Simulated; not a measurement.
# Fe8Ba4P7As, a composed functional: a self-consistent calculation at fixed positions

Program: an electronic-structure code (development build), plane waves with its own PAW datasets. The cell is a crystal's, with a point defect. It was generated, and needn't be a real material.

## Input

Lengths are in Å, energies in eV and positions fractional. Keys for the starting density, mixing and convergence are left out.

```yaml
crystal:
  lattice:
    - [1.927679, 1.977155, 6.368875]
    - [7.700452, 0.116594, -0.032816]
    - [3.96682, 7.343303, 0.140075]
  atoms:
    - { symbol: Fe, position: [0.508753, 0.055385, 0.630599] }
    - { symbol: Fe, position: [0.500519, 0.552857, 0.638584] }
    - { symbol: Fe, position: [0.503584, 0.30726, 0.132343] }
    - { symbol: Fe, position: [0.500875, 0.80382, 0.122467] }
    - { symbol: Fe, position: [0.488219, 0.190242, 0.877357] }
    - { symbol: Fe, position: [0.520781, 0.68359, 0.87385] }
    - { symbol: Fe, position: [0.495619, 0.448739, 0.377703] }
    - { symbol: Fe, position: [0.488742, 0.933745, 0.392482] }
    - { symbol: Ba, position: [0.992968, 0.011579, 0.992957] }
    - { symbol: Ba, position: [0.001913, 0.498217, 0.014966] }
    - { symbol: Ba, position: [0.004107, 0.26134, 0.503567] }
    - { symbol: Ba, position: [0.972508, 0.752823, 0.509816] }
    - { symbol: P, position: [0.696391, 0.163951, 0.328306] }
    - { symbol: P, position: [0.702884, 0.663653, 0.315509] }
    - { symbol: P, position: [0.704332, 0.40112, 0.816091] }
    - { symbol: P, position: [0.693199, 0.913179, 0.822582] }
    - { symbol: P, position: [0.335493, 0.072876, 0.157593] }
    - { symbol: As, position: [0.295183, 0.58659, 0.171094] }
    - { symbol: P, position: [0.322407, 0.321917, 0.687479] }
    - { symbol: P, position: [0.29754, 0.834356, 0.677234] }
kpoints:
  mp_grid: { grid: [3, 3, 3], shift: [0.5, 0.0, 0.0] }
magnetization:
  spin_polarized: false
scf:
  occupations: { method: fermi_dirac }
  lower_state_search: "off"
hamiltonian:
  pseudopotentials: { kind: paw }
  xc: { exchange: pbe, correlation: lda }
basis:
  ecutwfc: 420
```

## Result

- Free energy: -70422.7468 eV per cell, -3521.1373 eV per atom (its zero depends on the PAW datasets)
- Energy extrapolated to zero smearing: -70422.5024 eV per cell
- Valence electrons: 218
- k-points at the start of the run: 14
- Spin: not polarised

Electrons near each atom are the smooth valence density's integral over a sphere (radii in Å: Fe 1.40, Ba 1.40, P 1.39, As 1.40). The spheres may overlap, only waves up to 11 Å⁻¹ are summed, and the values aren't ionic charges.

| Atom | Electrons |
|---|---|
| Fe 1 | 16.41 |
| Fe 2 | 16.31 |
| Fe 3 | 16.23 |
| Fe 4 | 16.47 |
| Fe 5 | 16.78 |
| Fe 6 | 16.29 |
| Fe 7 | 16.25 |
| Fe 8 | 16.29 |
| Ba 9 | 7.47 |
| Ba 10 | 7.47 |
| Ba 11 | 7.47 |
| Ba 12 | 7.46 |
| P 13 | 5.06 |
| P 14 | 4.99 |
| P 15 | 5.10 |
| P 16 | 5.25 |
| P 17 | 5.42 |
| As 18 | 14.70 |
| P 19 | 5.38 |
| P 20 | 5.08 |

Long-wave Fourier components of the smooth valence density, as its integral over the cell times exp(-iG·r), in electrons:

| h k l | d, Å | Re | Im |
|---|---|---|---|
| 0 0 1 | 6.919 | 5.05 | -5.41 |
| 0 1 0 | 6.684 | -9.47 | 5.16 |
| 0 1 1 | 6.358 | 0.40 | 10.4 |
| 1 0 0 | 6.334 | -102 | -6.61 |
| 1 1 1 | 5.731 | 8.76 | -4.71 |
| 1 0 1 | 5.630 | -10.8 | -4.04 |
| 1 1 0 | 4.858 | 4.46 | 4.86 |
| 1 -1 0 | 4.375 | 0.19 | 8.58 |
| 1 0 -1 | 4.079 | 7.78 | -4.50 |
| 1 1 2 | 4.072 | -0.94 | -11.1 |
| 0 1 -1 | 4.022 | -8.85 | -7.15 |
| 0 1 2 | 3.811 | 12.5 | 5.03 |
| 1 -1 -1 | 3.810 | -7.07 | -1.06 |
| 0 2 1 | 3.692 | -3.68 | -10.3 |

This state isn't known to be the ground state.
